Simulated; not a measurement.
# BrBi2C4Tm, a composed functional: a self-consistent calculation at fixed positions

Program: an electronic-structure code (development build), plane waves with its own PAW datasets. The cell is a known structure type with other elements put in, at an estimated volume. It was generated, and needn't be a real material.

## Input

Lengths are in Å, energies in eV and positions fractional. Keys for the starting density, mixing and convergence are left out.

```yaml
crystal:
  lattice:
    - [3.8264571, 0.0, 0.0]
    - [0.0, 3.8264571, 0.0]
    - [0.0, 0.0, 9.07676295]
  atoms:
    - { symbol: Br, position: [0.0, 0.0, 0.5] }
    - { symbol: Bi, position: [0.5, 0.5, 0.7293] }
    - { symbol: Bi, position: [0.5, 0.5, 0.2707] }
    - { symbol: C, position: [0.5, 0.0, 0.851] }
    - { symbol: C, position: [0.0, 0.5, 0.851] }
    - { symbol: C, position: [0.5, 0.0, 0.149] }
    - { symbol: C, position: [0.0, 0.5, 0.149] }
    - { symbol: Tm, position: [0.0, 0.0, 0.0] }
kpoints:
  mp_grid: { grid: [5, 5, 2], shift: [0.5, 0.5, 0.5] }
magnetization:
  spin_polarized: false
scf:
  occupations: { method: fermi_dirac }
  lower_state_search: standard
hamiltonian:
  pseudopotentials: { kind: paw }
  xc: { exchange: r2scan, correlation: pbe }
basis:
  ecutwfc: 500
```

## Result

- Free energy: -41525.4360 eV per cell, -5190.6795 eV per atom (its zero depends on the PAW datasets)
- Energy extrapolated to zero smearing: -41525.3309 eV per cell
- Valence electrons: 76
- k-points at the start of the run: 6
- Spin: not polarised

Electrons near each atom are the smooth valence density's integral over a sphere (radii in Å: Br 1.40, Bi 1.40, C 1.06, Tm 1.40). The spheres may overlap, only waves up to 11 Å⁻¹ are summed, and the values aren't ionic charges.

| Atom | Electrons |
|---|---|
| Br 1 | 6.13 |
| Bi 2 | 13.05 |
| Bi 3 | 13.05 |
| C 4 | 3.68 |
| C 5 | 3.68 |
| C 6 | 3.68 |
| C 7 | 3.68 |
| Tm 8 | 21.34 |

Long-wave Fourier components of the smooth valence density, as its integral over the cell times exp(-iG·r), in electrons:

| h k l | d, Å | Re | Im |
|---|---|---|---|
| 0 0 1 | 9.077 | 20.8 | 0.00 |
| 0 0 2 | 4.538 | -0.95 | 0.00 |
| 0 1 0 | 3.826 | 2.50 | 0.00 |
| 1 0 0 | 3.826 | 2.50 | 0.00 |
| 0 1 1 | 3.526 | 15.8 | 0.00 |
| 0 1 -1 | 3.526 | 15.8 | 0.00 |
| 1 0 1 | 3.526 | 15.8 | 0.00 |
| 1 0 -1 | 3.526 | 15.8 | 0.00 |
| 0 0 3 | 3.026 | 10.1 | 0.00 |
| 0 1 2 | 2.925 | 33.0 | 0.00 |
| 0 1 -2 | 2.925 | 33.0 | 0.00 |
| 1 0 2 | 2.925 | 33.0 | 0.00 |
| 1 0 -2 | 2.925 | 33.0 | 0.00 |
| 1 1 0 | 2.706 | 22.6 | 0.00 |

This state isn't known to be the ground state.
